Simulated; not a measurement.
# Ni2Ga2Hf, PBE: a self-consistent calculation at fixed positions

Program: an electronic-structure code (development build), plane waves with its own PAW datasets. The cell is a known structure type with other elements put in, at an estimated volume. It was generated, and needn't be a real material.

## Input

Lengths are in Å, energies in eV and positions fractional. Keys for the starting density, mixing and convergence are left out.

```yaml
crystal:
  lattice:
    - [0.0, 3.825338, 0.0]
    - [3.825338, 0.0, 0.0]
    - [1.912669, 1.912669, -4.935095]
  atoms:
    - { symbol: Ni, position: [0.75, 0.25, 0.5] }
    - { symbol: Ni, position: [0.25, 0.75, 0.5] }
    - { symbol: Ga, position: [0.375, 0.375, 0.25] }
    - { symbol: Ga, position: [0.625, 0.625, 0.75] }
    - { symbol: Hf, position: [0.0, 0.0, 0.0] }
kpoints:
  mp_grid: { grid: [5, 5, 4], shift: [0.5, 0.5, 0.0] }
magnetization:
  spin_polarized: false
scf:
  occupations: { method: fermi_dirac, width: 0.0399 }
  lower_state_search: "off"
hamiltonian:
  pseudopotentials: { kind: paw }
  xc: pbe
basis:
  ecutwfc: 420
```

## Result

- Free energy: -34968.5079 eV per cell, -6993.7016 eV per atom (its zero depends on the PAW datasets)
- Energy extrapolated to zero smearing: -34968.4962 eV per cell
- Valence electrons: 88
- k-points at the start of the run: 33
- Spin: not polarised

Electrons near each atom are the smooth valence density's integral over a sphere (radii in Å: Ni 1.38, Ga 1.40, Hf 1.40). The spheres may overlap, only waves up to 11 Å⁻¹ are summed, and the values aren't ionic charges.

| Atom | Electrons |
|---|---|
| Ni 1 | 18.01 |
| Ni 2 | 18.01 |
| Ga 3 | 12.72 |
| Ga 4 | 12.72 |
| Hf 5 | 23.81 |

Long-wave Fourier components of the smooth valence density, as its integral over the cell times exp(-iG·r), in electrons:

| h k l | d, Å | Re | Im |
|---|---|---|---|
| 0 0 1 | 4.935 | -10.3 | 0.00 |
| 0 1 0 | 3.567 | 5.11 | 0.00 |
| 0 1 1 | 3.567 | 5.12 | 0.00 |
| 1 0 0 | 3.567 | 5.11 | 0.00 |
| 1 0 1 | 3.567 | 5.12 | 0.00 |
| 1 1 1 | 2.705 | 7.33 | 0.00 |
| 1 -1 0 | 2.705 | 7.32 | 0.00 |
| 0 1 2 | 2.494 | 26.6 | 0.00 |
| 0 1 -1 | 2.494 | 26.6 | 0.00 |
| 1 0 2 | 2.494 | 26.6 | 0.00 |
| 1 0 -1 | 2.494 | 26.6 | 0.00 |
| 0 0 2 | 2.467 | 23.1 | 0.00 |
| 1 1 0 | 2.372 | 38.2 | 0.00 |
| 1 1 2 | 2.372 | 38.2 | 0.00 |

This state isn't known to be the ground state.
